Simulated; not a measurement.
# Ge2Cl6H2, a composed functional: a self-consistent calculation at fixed positions

Program: an electronic-structure code (development build), plane waves with its own PAW datasets. The cell is a known structure type with other elements put in, then strained and with its atoms displaced. It was generated, and needn't be a real material.

## Input

Lengths are in Å, energies in eV and positions fractional. Keys for the starting density, mixing and convergence are left out.

```yaml
crystal:
  lattice:
    - [7.002254, 0.048016, -0.004158]
    - [0.041722, 6.075562, -0.029218]
    - [-1.433284, -0.033238, 4.869918]
  atoms:
    - { symbol: Ge, position: [0.123642, 0.254247, 0.083055] }
    - { symbol: Ge, position: [0.877998, 0.750314, 0.92607] }
    - { symbol: Cl, position: [0.11921, 0.258845, 0.671319] }
    - { symbol: Cl, position: [0.86907, 0.760179, 0.315932] }
    - { symbol: Cl, position: [0.336831, 0.003333, 0.1902] }
    - { symbol: Cl, position: [0.672261, 0.497465, 0.802718] }
    - { symbol: Cl, position: [0.676499, 0.999014, 0.815913] }
    - { symbol: Cl, position: [0.318132, 0.501551, 0.189146] }
    - { symbol: H, position: [0.696398, 0.25631, 0.324591] }
    - { symbol: H, position: [0.295996, 0.762215, 0.688114] }
kpoints:
  mp_grid: { grid: [2, 2, 2], shift: [0, 0, 0] }
magnetization:
  spin_polarized: false
scf:
  occupations: { method: fermi_dirac }
hamiltonian:
  pseudopotentials: { kind: paw }
  xc: { exchange: pbesol, correlation: pbesol, exx: { coeff: 0.085 } }
basis:
  ecutwfc: 420
```

## Result

The hybrid ran on the mesh above. Its free energy and density were then corrected to a 3×3×4 mesh, by adding the change that a PBEsol run showed between the two meshes.

- Free energy: -14920.9853 eV per cell, -1492.0985 eV per atom (its zero depends on the PAW datasets)
- Valence electrons: 72
- k-points at the start of the run: 8
- Spin: not polarised

Electrons near each atom are the smooth valence density's integral over a sphere (radii in Å: Ge 1.40, Cl 1.28, H 0.66). The spheres may overlap, only waves up to 11 Å⁻¹ are summed, and the values aren't ionic charges.

| Atom | Electrons |
|---|---|
| Ge 1 | 13.68 |
| Ge 2 | 13.78 |
| Cl 3 | 6.30 |
| Cl 4 | 6.38 |
| Cl 5 | 6.27 |
| Cl 6 | 6.27 |
| Cl 7 | 6.33 |
| Cl 8 | 6.35 |
| H 9 | 0.36 |
| H 10 | 0.37 |

Long-wave Fourier components of the smooth valence density, as the integral over the cell of the density times exp(-iG·r), in electrons:

| h k l | d, Å | Re | Im |
|---|---|---|---|
| 1 0 0 | 6.716 | 15.0 | 0.29 |
| 0 1 0 | 6.075 | -0.22 | -0.13 |
| 0 0 1 | 4.869 | 23.1 | -0.71 |
| 1 0 -1 | 4.610 | 24.7 | 0.38 |
| 1 1 0 | 4.529 | -22.4 | 0.83 |
| 1 -1 0 | 4.482 | 21.1 | 1.02 |
| 0 1 -1 | 3.817 | 3.33 | 1.07 |
| 0 1 1 | 3.781 | -3.17 | 0.22 |
| 1 1 -1 | 3.701 | -10.5 | -0.07 |
| 1 -1 -1 | 3.644 | 8.74 | 0.39 |
| 1 0 1 | 3.500 | -6.44 | 0.04 |
| 2 0 0 | 3.358 | -9.63 | 0.02 |
| 2 0 -1 | 3.223 | -10.9 | 0.27 |
| 0 2 0 | 3.038 | -13.1 | 1.44 |

This state isn't known to be the ground state.
